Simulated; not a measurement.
# KTe2LaCd3S3, a composed functional: a self-consistent calculation at fixed positions

Program: an electronic-structure code (development build), plane waves with its own PAW datasets. The cell is a stack of two films. It was generated, and needn't be a real material.

## Input

Lengths are in Å, energies in eV and positions fractional. Keys for the starting density, mixing and convergence are left out.

```yaml
crystal:
  lattice:
    - [4.371253, -0.00032, 0.000879]
    - [2.185348, 3.784616, 0.000794]
    - [0.003755, 0.001748, 18.675859]
  atoms:
    - { symbol: K, position: [0.852601, 0.896807, 0.420954] }
    - { symbol: Te, position: [0.855048, 0.890014, 0.068873] }
    - { symbol: Te, position: [0.189102, 0.227344, 0.28256] }
    - { symbol: La, position: [0.539088, 0.544562, 0.176571] }
    - { symbol: Cd, position: [0.034677, 0.579823, 0.564646] }
    - { symbol: Cd, position: [0.368866, 0.912706, 0.720389] }
    - { symbol: Cd, position: [0.721177, 0.232509, 0.877549] }
    - { symbol: S, position: [0.382261, 0.906679, 0.601774] }
    - { symbol: S, position: [0.711911, 0.2467, 0.760799] }
    - { symbol: S, position: [0.018941, 0.586184, 0.916918] }
kpoints:
  mp_grid: { grid: [5, 5, 1], shift: [0.0, 0.0, 0.5] }
magnetization:
  spin_polarized: false
scf:
  occupations: { method: fermi_dirac }
  lower_state_search: "off"
hamiltonian:
  pseudopotentials: { kind: paw }
  xc:
    exchange: { pbe: { weight: 1.0, kappa: 1.177, mu: 0.2601 } }
    correlation: pbesol
basis:
  ecutwfc: 420
```

## Result

- Free energy: -49589.7673 eV per cell, -4958.9767 eV per atom (its zero depends on the PAW datasets)
- Energy extrapolated to zero smearing: -49589.6716 eV per cell
- Valence electrons: 130
- k-points at the start of the run: 13
- Spin: not polarised

Electrons near each atom are the smooth valence density's integral over a sphere (radii in Å: K 1.40, Te 1.40, La 1.40, Cd 1.40, S 1.32). The spheres may overlap, only waves up to 11 Å⁻¹ are summed, and the values aren't ionic charges.

| Atom | Electrons |
|---|---|
| K 1 | 7.84 |
| Te 2 | 14.11 |
| Te 3 | 14.23 |
| La 4 | 8.18 |
| Cd 5 | 18.71 |
| Cd 6 | 18.87 |
| Cd 7 | 18.92 |
| S 8 | 5.48 |
| S 9 | 5.52 |
| S 10 | 5.22 |

Long-wave Fourier components of the smooth valence density, as its integral over the cell times exp(-iG·r), in electrons:

| h k l | d, Å | Re | Im |
|---|---|---|---|
| 0 0 1 | 18.676 | 1.35 | 17.5 |
| 0 0 2 | 9.338 | -10.5 | -7.71 |
| 0 0 3 | 6.225 | -4.92 | 11.9 |
| 0 0 4 | 4.669 | -4.75 | -13.2 |
| 1 0 0 | 3.786 | 11.2 | 5.71 |
| 1 1 0 | 3.785 | -5.48 | 7.91 |
| 0 1 0 | 3.785 | 11.0 | 1.47 |
| 0 0 5 | 3.735 | -22.6 | 2.99 |
| 1 0 1 | 3.710 | -11.7 | 13.2 |
| 1 1 1 | 3.710 | 31.0 | 15.8 |
| 1 0 -1 | 3.710 | -5.71 | 34.8 |
| 0 1 1 | 3.709 | 3.47 | -6.86 |
| 1 1 -1 | 3.709 | 16.5 | -3.50 |
| 0 1 -1 | 3.709 | 10.4 | -19.2 |

This state isn't known to be the ground state.
